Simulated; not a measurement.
# P4Nb4Zr4, r2SCAN: a self-consistent calculation at fixed positions

Program: an electronic-structure code (development build), plane waves with its own PAW datasets. The cell is strained, with displaced atoms. It was generated, and needn't be a real material.

## Input

Lengths are in Å, energies in eV and positions fractional. Keys for the starting density, mixing and convergence are left out.

```yaml
crystal:
  lattice:
    - [6.760809, -0.020597, 0.009286]
    - [-0.01068, 3.514148, -0.000395]
    - [0.011243, -0.000923, 8.25106]
  atoms:
    - { symbol: P, position: [0.261865, 0.269821, 0.654069] }
    - { symbol: P, position: [0.248886, 0.7234, 0.12382] }
    - { symbol: P, position: [0.774966, 0.259139, 0.850964] }
    - { symbol: P, position: [0.730612, 0.812574, 0.35464] }
    - { symbol: Nb, position: [0.148669, 0.275038, 0.949395] }
    - { symbol: Nb, position: [0.361946, 0.733918, 0.434384] }
    - { symbol: Nb, position: [0.646917, 0.270276, 0.573393] }
    - { symbol: Nb, position: [0.854412, 0.715883, 0.076302] }
    - { symbol: Zr, position: [0.015968, 0.253655, 0.337256] }
    - { symbol: Zr, position: [0.475314, 0.733959, 0.808584] }
    - { symbol: Zr, position: [0.52582, 0.219192, 0.156564] }
    - { symbol: Zr, position: [0.978874, 0.717516, 0.655747] }
kpoints:
  mp_grid: { grid: [3, 5, 2], shift: [0.5, 0.0, 0.5] }
magnetization:
  spin_polarized: false
scf:
  occupations: { method: fermi_dirac, width: 0.0193 }
  lower_state_search: "off"
hamiltonian:
  pseudopotentials: { kind: paw }
  xc: r2scan
basis:
  ecutwfc: 500
```

## Result

- Free energy: -38083.0376 eV per cell, -3173.5865 eV per atom (its zero depends on the PAW datasets)
- Energy extrapolated to zero smearing: -38083.0335 eV per cell
- Valence electrons: 120
- k-points at the start of the run: 15
- Spin: not polarised

Electrons near each atom are the smooth valence density's integral over a sphere (radii in Å: P 1.39, Nb 1.40, Zr 1.40). The spheres may overlap, only waves up to 11 Å⁻¹ are summed, and the values aren't ionic charges.

| Atom | Electrons |
|---|---|
| P 1 | 5.17 |
| P 2 | 5.27 |
| P 3 | 5.07 |
| P 4 | 5.20 |
| Nb 5 | 11.78 |
| Nb 6 | 11.54 |
| Nb 7 | 11.73 |
| Nb 8 | 11.63 |
| Zr 9 | 10.22 |
| Zr 10 | 10.29 |
| Zr 11 | 10.27 |
| Zr 12 | 10.25 |

Long-wave Fourier components of the smooth valence density, as its integral over the cell times exp(-iG·r), in electrons:

| h k l | d, Å | Re | Im |
|---|---|---|---|
| 0 0 1 | 8.251 | -0.94 | 0.19 |
| 1 0 0 | 6.761 | -0.54 | 0.60 |
| 1 0 1 | 5.237 | 6.28 | -3.03 |
| 1 0 -1 | 5.222 | 4.82 | 0.42 |
| 0 0 2 | 4.125 | 5.82 | -5.01 |
| 1 0 2 | 3.526 | 15.0 | -1.39 |
| 1 0 -2 | 3.517 | -10.4 | -2.66 |
| 0 1 0 | 3.514 | -5.73 | -0.34 |
| 2 0 0 | 3.380 | 9.59 | 1.07 |
| 0 1 -1 | 3.233 | 3.48 | 1.31 |
| 0 1 1 | 3.233 | -4.27 | -4.96 |
| 2 0 1 | 3.131 | 2.03 | -0.91 |
| 1 -1 0 | 3.126 | -3.18 | 1.81 |
| 2 0 -1 | 3.125 | -6.49 | -0.83 |

This state isn't known to be the ground state.
